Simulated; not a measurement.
# Ni4B3SiNb4, a composed functional +U: a self-consistent calculation at fixed positions

Program: an electronic-structure code (development build), plane waves with its own PAW datasets. The cell is a crystal's, with a point defect. It was generated, and needn't be a real material.

## Input

Lengths are in Å, energies in eV and positions fractional. Keys for the starting density, mixing and convergence are left out.

```yaml
crystal:
  lattice:
    - [3.425153, -0.005749, 0.011061]
    - [1.713865, -6.957062, -3.253382]
    - [-0.021086, -0.00728, -6.502108]
  atoms:
    - { symbol: Ni, position: [0.289746, 0.408723, 0.163485] }
    - { symbol: Ni, position: [0.317271, 0.409392, 0.661664] }
    - { symbol: Ni, position: [0.67081, 0.614084, 0.324531] }
    - { symbol: Ni, position: [0.661883, 0.59817, 0.811929] }
    - { symbol: B, position: [0.453172, 0.074116, 0.33463] }
    - { symbol: B, position: [0.476994, 0.083815, 0.841706] }
    - { symbol: Si, position: [0.538046, 0.921991, 0.169495] }
    - { symbol: B, position: [0.545477, 0.925257, 0.661436] }
    - { symbol: Nb, position: [0.114865, 0.810565, 0.465586] }
    - { symbol: Nb, position: [0.103697, 0.78328, 0.98865] }
    - { symbol: Nb, position: [0.902937, 0.197271, 0.018852] }
    - { symbol: Nb, position: [0.904757, 0.204497, 0.533559] }
kpoints:
  mp_grid: { grid: [5, 3, 3], shift: [0.0, 0.5, 0.5] }
magnetization:
  spin_polarized: false
scf:
  occupations: { method: fermi_dirac }
  lower_state_search: "off"
hamiltonian:
  pseudopotentials: { kind: paw }
  xc:
    exchange: { pbe: { weight: 1.0, kappa: 0.572, mu: 0.2571 } }
    correlation: pbe
  hubbard:
    projectors: all-electron-ortho-atomic
    sites: [{ species: Ni, l: d, u_eff: 6.7 }]
basis:
  ecutwfc: 420
```

## Result

- Free energy: -42774.0721 eV per cell, -3564.5060 eV per atom (its zero depends on the PAW datasets)
- Energy extrapolated to zero smearing: -42773.9973 eV per cell
- Valence electrons: 137
- k-points at the start of the run: 23
- Spin: not polarised

Electrons near each atom are the smooth valence density's integral over a sphere (radii in Å: Ni 1.38, B 1.15, Si 1.40, Nb 1.40). The spheres may overlap, only waves up to 11 Å⁻¹ are summed, and the values aren't ionic charges.

| Atom | Electrons |
|---|---|
| Ni 1 | 17.67 |
| Ni 2 | 17.77 |
| Ni 3 | 18.00 |
| Ni 4 | 17.74 |
| B 5 | 3.09 |
| B 6 | 3.04 |
| Si 7 | 4.90 |
| B 8 | 2.83 |
| Nb 9 | 11.52 |
| Nb 10 | 11.34 |
| Nb 11 | 11.38 |
| Nb 12 | 11.18 |

Eigenvalues of the Hubbard occupation matrices (for one spin):

- Ni 1 3d: 0.88 0.88 0.90 0.90 0.96
- Ni 2 3d: 0.86 0.88 0.90 0.91 0.96
- Ni 3 3d: 0.86 0.88 0.90 0.92 0.96
- Ni 4 3d: 0.87 0.89 0.89 0.91 0.96

Long-wave Fourier components of the smooth valence density, as its integral over the cell times exp(-iG·r), in electrons:

| h k l | d, Å | Re | Im |
|---|---|---|---|
| 0 1 0 | 6.950 | -32.3 | 2.85 |
| 0 1 1 | 5.895 | 3.09 | -2.88 |
| 0 0 1 | 5.885 | -0.75 | -0.65 |
| 0 2 1 | 3.777 | 0.81 | 0.80 |
| 0 1 -1 | 3.769 | -3.03 | 1.03 |
| 0 2 0 | 3.475 | -2.78 | -2.31 |
| 1 1 0 | 3.328 | 7.55 | -1.19 |
| 1 0 0 | 3.323 | -6.01 | -3.11 |
| 0 1 2 | 3.251 | -1.69 | 0.42 |
| 1 0 -1 | 3.038 | 4.10 | 2.25 |
| 1 1 1 | 3.022 | 0.33 | 5.60 |
| 0 2 2 | 2.947 | 9.92 | 0.83 |
| 0 0 2 | 2.942 | -7.74 | -3.96 |
| 1 1 -1 | 2.786 | -1.19 | -1.13 |

This state isn't known to be the ground state.
